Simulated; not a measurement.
# InTiPt, HSE06: a self-consistent calculation at fixed positions

Program: an electronic-structure code (development build), plane waves with its own PAW datasets. The cell is a known structure type with other elements put in, then strained and with its atoms displaced. It was generated, and needn't be a real material.

## Input

Lengths are in Å, energies in eV and positions fractional. Keys for the starting density, mixing and convergence are left out.

```yaml
crystal:
  lattice:
    - [0.000345, 3.054477, 3.054576]
    - [3.050799, 0.004865, 3.050056]
    - [3.056084, 3.055242, -0.00042]
  atoms:
    - { symbol: In, position: [0.502156, 0.490259, 0.500121] }
    - { symbol: Ti, position: [0.997799, 0.004479, 0.998833], spin: 1.0 }
    - { symbol: Pt, position: [0.247648, 0.258115, 0.252271] }
kpoints:
  mp_grid: { grid: [3, 3, 3], shift: [0, 0, 0] }
magnetization:
  spin_polarized: true
scf:
  occupations: { method: fermi_dirac, width: 0.0328 }
hamiltonian:
  pseudopotentials: { kind: paw }
  xc: hse06
basis:
  ecutwfc: 420
```

## Result

The hybrid ran on the mesh above. Its free energy and density were then corrected to a 5×5×5 mesh, by adding the change that a PBE run showed between the two meshes.

- Free energy: -20627.7580 eV per cell, -6875.9193 eV per atom (its zero depends on the PAW datasets)
- Valence electrons: 43
- k-points at the start of the run: 14
- Spin: collinear
- Total spin moment of the cell: about 1.1 μB

Electrons near each atom are the smooth valence density's integral over a sphere (radii in Å: In 1.40, Ti 1.40, Pt 1.40). The spheres may overlap, only waves up to 11 Å⁻¹ are summed, and the values aren't ionic charges. The spin moments are the program's own, from other spheres that don't overlap.

| Atom | Electrons | Spin moment, μB |
|---|---|---|
| In 1 | 11.80 | 0.03 |
| Ti 2 | 10.82 | 0.69 |
| Pt 3 | 17.37 | -0.07 |

Long-wave Fourier components of the smooth valence density, as its integral over the cell times exp(-iG·r), in electrons:

| h k l | d, Å | Re | Im |
|---|---|---|---|
| 0 0 1 | 3.527 | -0.70 | -12.3 |
| 1 1 1 | 3.527 | 0.13 | 11.9 |
| 1 0 0 | 3.526 | -0.33 | -12.2 |
| 0 1 0 | 3.519 | -1.15 | -13.1 |
| 0 1 1 | 3.053 | 3.93 | 1.03 |
| 1 1 0 | 3.053 | 3.89 | 0.66 |
| 1 0 1 | 3.052 | 3.88 | 0.04 |
| 1 1 2 | 2.161 | 17.7 | -0.22 |
| 1 0 -1 | 2.160 | 17.7 | 0.17 |
| 2 1 1 | 2.160 | 17.7 | -0.04 |
| 1 2 1 | 2.157 | 17.6 | -0.34 |
| 0 1 -1 | 2.157 | 17.7 | -0.12 |
| 1 -1 0 | 2.157 | 17.6 | 0.29 |
| 0 1 2 | 1.843 | 0.53 | 5.00 |

This state isn't known to be the ground state.
